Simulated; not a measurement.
# HgLi3, a composed functional: a self-consistent calculation at fixed positions

Program: an electronic-structure code (development build), plane waves with its own PAW datasets. The cell is a known structure type with other elements put in, then strained and with its atoms displaced. It was generated, and needn't be a real material.

## Input

Lengths are in Å, energies in eV and positions fractional. Keys for the starting density, mixing and convergence are left out.

```yaml
crystal:
  lattice:
    - [0.034347, 3.311633, 3.380121]
    - [3.365289, 0.000944, 3.413525]
    - [3.271122, 3.25087, 0.09511]
  atoms:
    - { symbol: Hg, position: [0.011311, 0.998077, 0.997749] }
    - { symbol: Li, position: [0.523039, 0.485997, 0.494789] }
    - { symbol: Li, position: [0.243383, 0.257559, 0.261758] }
    - { symbol: Li, position: [0.748094, 0.764918, 0.751511] }
kpoints:
  mp_grid: { grid: [5, 5, 5], shift: [0.5, 0.5, 0.0] }
magnetization:
  spin_polarized: false
scf:
  occupations: { method: fermi_dirac, width: 0.1222 }
  lower_state_search: "off"
hamiltonian:
  pseudopotentials: { kind: paw }
  xc: { exchange: b88, correlation: vwn5 }
basis:
  ecutwfc: 420
```

## Result

- Free energy: -14575.0328 eV per cell, -3643.7582 eV per atom (its zero depends on the PAW datasets)
- Energy extrapolated to zero smearing: -14574.9939 eV per cell
- Valence electrons: 29
- k-points at the start of the run: 63
- Spin: not polarised

Electrons near each atom are the smooth valence density's integral over a sphere (radii in Å: Hg 1.40, Li 1.40). The spheres may overlap, only waves up to 11 Å⁻¹ are summed, and the values aren't ionic charges.

| Atom | Electrons |
|---|---|
| Hg 1 | 18.64 |
| Li 2 | 2.51 |
| Li 3 | 2.64 |
| Li 4 | 2.64 |

Long-wave Fourier components of the smooth valence density, as its integral over the cell times exp(-iG·r), in electrons:

| h k l | d, Å | Re | Im |
|---|---|---|---|
| 1 1 1 | 3.870 | 12.8 | -0.62 |
| 0 1 0 | 3.870 | 13.0 | -0.01 |
| 1 0 0 | 3.819 | 12.8 | -0.75 |
| 0 0 1 | 3.726 | 12.4 | 0.15 |
| 1 1 0 | 3.347 | 11.6 | -0.74 |
| 0 1 1 | 3.299 | 11.5 | 1.03 |
| 1 0 1 | 3.280 | 11.4 | -0.92 |
| 1 2 1 | 2.397 | 14.7 | -0.72 |
| 2 1 1 | 2.365 | 14.5 | -1.59 |
| 1 -1 0 | 2.348 | 14.4 | -0.86 |
| 0 1 -1 | 2.321 | 14.3 | -0.02 |
| 1 0 -1 | 2.305 | 14.1 | -0.87 |
| 1 1 2 | 2.304 | 14.2 | -0.68 |
| 2 2 1 | 2.041 | 6.53 | -0.72 |

This state isn't known to be the ground state.
